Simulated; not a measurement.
# Hg2W2F8, r2SCAN: a self-consistent calculation at fixed positions

Program: an electronic-structure code (development build), plane waves with its own PAW datasets. The cell is a known structure type with other elements put in, at an estimated volume. It was generated, and needn't be a real material.

## Input

Lengths are in Å, energies in eV and positions fractional. Keys for the starting density, mixing and convergence are left out.

```yaml
crystal:
  lattice:
    - [0.0, 6.345465, 0.0]
    - [5.994868, -3.172732, 0.0]
    - [2.136836, 0.0, -4.995467]
  atoms:
    - { symbol: Hg, position: [0.5, 0.5, 0.0] }
    - { symbol: Hg, position: [0.0, 0.5, 0.5] }
    - { symbol: W, position: [0.1879, 0.0, 0.75] }
    - { symbol: W, position: [0.8121, 0.0, 0.25] }
    - { symbol: F, position: [0.1884, 0.1932, 0.9721] }
    - { symbol: F, position: [0.9952, 0.8068, 0.5279] }
    - { symbol: F, position: [0.8116, 0.8068, 0.0279] }
    - { symbol: F, position: [0.0048, 0.1932, 0.4721] }
    - { symbol: F, position: [0.4838, 0.232, 0.5255] }
    - { symbol: F, position: [0.2518, 0.768, 0.9745] }
    - { symbol: F, position: [0.5162, 0.768, 0.4745] }
    - { symbol: F, position: [0.7482, 0.232, 0.0255] }
kpoints:
  mp_grid: { grid: [4, 3, 4], shift: [0.0, 0.0, 0.5] }
magnetization:
  spin_polarized: false
scf:
  occupations: { method: fermi_dirac }
  lower_state_search: "off"
hamiltonian:
  pseudopotentials: { kind: paw }
  xc: r2scan
basis:
  ecutwfc: 500
```

## Result

- Free energy: -54920.8237 eV per cell, -4576.7353 eV per atom (its zero depends on the PAW datasets)
- Energy extrapolated to zero smearing: -54920.5720 eV per cell
- Valence electrons: 124
- k-points at the start of the run: 24
- Spin: not polarised

Electrons near each atom are the smooth valence density's integral over a sphere (radii in Å: Hg 1.40, W 1.40, F 0.96). The spheres may overlap, only waves up to 11 Å⁻¹ are summed, and the values aren't ionic charges.

| Atom | Electrons |
|---|---|
| Hg 1 | 18.66 |
| Hg 2 | 18.66 |
| W 3 | 12.83 |
| W 4 | 12.83 |
| F 5 | 6.76 |
| F 6 | 6.76 |
| F 7 | 6.76 |
| F 8 | 6.76 |
| F 9 | 6.77 |
| F 10 | 6.77 |
| F 11 | 6.77 |
| F 12 | 6.77 |

Long-wave Fourier components of the smooth valence density, as its integral over the cell times exp(-iG·r), in electrons:

| h k l | d, Å | Re | Im |
|---|---|---|---|
| 0 1 0 | 5.512 | -0.41 | 0.00 |
| 1 0 0 | 5.499 | 13.1 | 0.00 |
| 1 -1 0 | 5.499 | 13.1 | 0.00 |
| 1 0 1 | 4.122 | -4.87 | 0.00 |
| 1 -1 -1 | 4.122 | 4.87 | 0.00 |
| 1 0 -1 | 3.382 | -42.1 | 0.00 |
| 1 -1 1 | 3.382 | 42.1 | 0.00 |
| 1 -2 -1 | 3.225 | -40.8 | 0.00 |
| 1 1 1 | 3.225 | 40.8 | 0.00 |
| 1 -2 0 | 3.180 | 10.1 | 0.00 |
| 1 1 0 | 3.180 | 10.1 | 0.00 |
| 2 -1 0 | 3.173 | -30.2 | 0.00 |
| 0 2 0 | 2.756 | 0.89 | 0.00 |
| 2 0 0 | 2.750 | 16.6 | 0.00 |

This state isn't known to be the ground state.
